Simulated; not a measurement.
# HgPb3Cl12Cs4, r2SCAN: a self-consistent calculation at fixed positions

Program: an electronic-structure code (development build), plane waves with its own PAW datasets. The cell is a crystal's, with a point defect. It was generated, and needn't be a real material.

## Input

Lengths are in Å, energies in eV and positions fractional. Keys for the starting density, mixing and convergence are left out.

```yaml
crystal:
  lattice:
    - [11.227877, 5.629919, -0.279234]
    - [0.045756, 11.168327, -0.177632]
    - [-0.095209, -0.088816, 5.670254]
  atoms:
    - { symbol: Hg, position: [0.252657, 0.143702, 0.503315] }
    - { symbol: Pb, position: [0.269454, 0.629602, 0.556643] }
    - { symbol: Pb, position: [0.753769, 0.372072, 0.511481] }
    - { symbol: Pb, position: [0.745591, 0.897974, 0.519086] }
    - { symbol: Cl, position: [0.987924, 0.274262, 0.513652] }
    - { symbol: Cl, position: [0.989649, 0.729267, 0.468056] }
    - { symbol: Cl, position: [0.483181, 0.011614, 0.523217] }
    - { symbol: Cl, position: [0.508498, 0.503452, 0.526747] }
    - { symbol: Cl, position: [0.251773, 0.375308, 0.520554] }
    - { symbol: Cl, position: [0.231569, 0.846645, 0.496665] }
    - { symbol: Cl, position: [0.752966, 0.107447, 0.502939] }
    - { symbol: Cl, position: [0.746257, 0.648698, 0.473491] }
    - { symbol: Cl, position: [0.214656, 0.123994, 0.988214] }
    - { symbol: Cl, position: [0.238731, 0.636473, 0.998254] }
    - { symbol: Cl, position: [0.735145, 0.384964, 0.036068] }
    - { symbol: Cl, position: [0.716068, 0.895702, 0.962685] }
    - { symbol: Cs, position: [0.991908, 0.006155, 0.024857] }
    - { symbol: Cs, position: [0.015792, 0.48285, 0.012429] }
    - { symbol: Cs, position: [0.513695, 0.276802, 0.073749] }
    - { symbol: Cs, position: [0.484058, 0.743225, 0.99028] }
kpoints:
  mp_grid: { grid: [2, 2, 3], shift: [0.5, 0.5, 0.5] }
magnetization:
  spin_polarized: false
scf:
  occupations: { method: gaussian, width: 0.0884 }
  lower_state_search: "off"
hamiltonian:
  pseudopotentials: { kind: paw }
  xc: r2scan
basis:
  ecutwfc: 500
```

## Result

- Free energy: -85367.0331 eV per cell, -4268.3517 eV per atom (its zero depends on the PAW datasets)
- Energy extrapolated to zero smearing: -85367.0331 eV per cell
- Valence electrons: 182
- k-points at the start of the run: 6
- Spin: not polarised

Electrons near each atom are the smooth valence density's integral over a sphere (radii in Å: Hg 1.40, Pb 1.40, Cl 1.28, Cs 1.40). The spheres may overlap, only waves up to 11 Å⁻¹ are summed, and the values aren't ionic charges.

| Atom | Electrons |
|---|---|
| Hg 1 | 18.33 |
| Pb 2 | 12.07 |
| Pb 3 | 11.84 |
| Pb 4 | 11.98 |
| Cl 5 | 6.21 |
| Cl 6 | 6.19 |
| Cl 7 | 6.18 |
| Cl 8 | 6.26 |
| Cl 9 | 6.19 |
| Cl 10 | 6.33 |
| Cl 11 | 6.31 |
| Cl 12 | 6.20 |
| Cl 13 | 6.15 |
| Cl 14 | 6.25 |
| Cl 15 | 6.23 |
| Cl 16 | 6.24 |
| Cs 17 | 6.66 |
| Cs 18 | 6.66 |
| Cs 19 | 6.67 |
| Cs 20 | 6.66 |

Long-wave Fourier components of the smooth valence density, as its integral over the cell times exp(-iG·r), in electrons:

| h k l | d, Å | Re | Im |
|---|---|---|---|
| 1 0 0 | 11.200 | -1.29 | -5.78 |
| 1 1 0 | 10.021 | -1.34 | -2.36 |
| 0 1 0 | 9.962 | 1.66 | -6.34 |
| 2 1 0 | 6.228 | -9.36 | 2.35 |
| 1 -1 0 | 6.185 | 3.32 | 2.46 |
| 0 0 1 | 5.666 | -49.1 | 3.95 |
| 2 0 0 | 5.600 | -48.0 | -3.16 |
| 1 2 0 | 5.582 | -49.1 | 9.97 |
| 1 0 -1 | 5.125 | -2.80 | 6.04 |
| 1 1 -1 | 5.026 | 8.85 | 0.24 |
| 2 2 0 | 5.011 | 8.46 | 4.97 |
| 1 0 1 | 4.989 | 5.66 | 1.93 |
| 0 2 0 | 4.981 | -2.20 | -4.64 |
| 0 1 -1 | 4.953 | 0.17 | 5.10 |

This state isn't known to be the ground state.
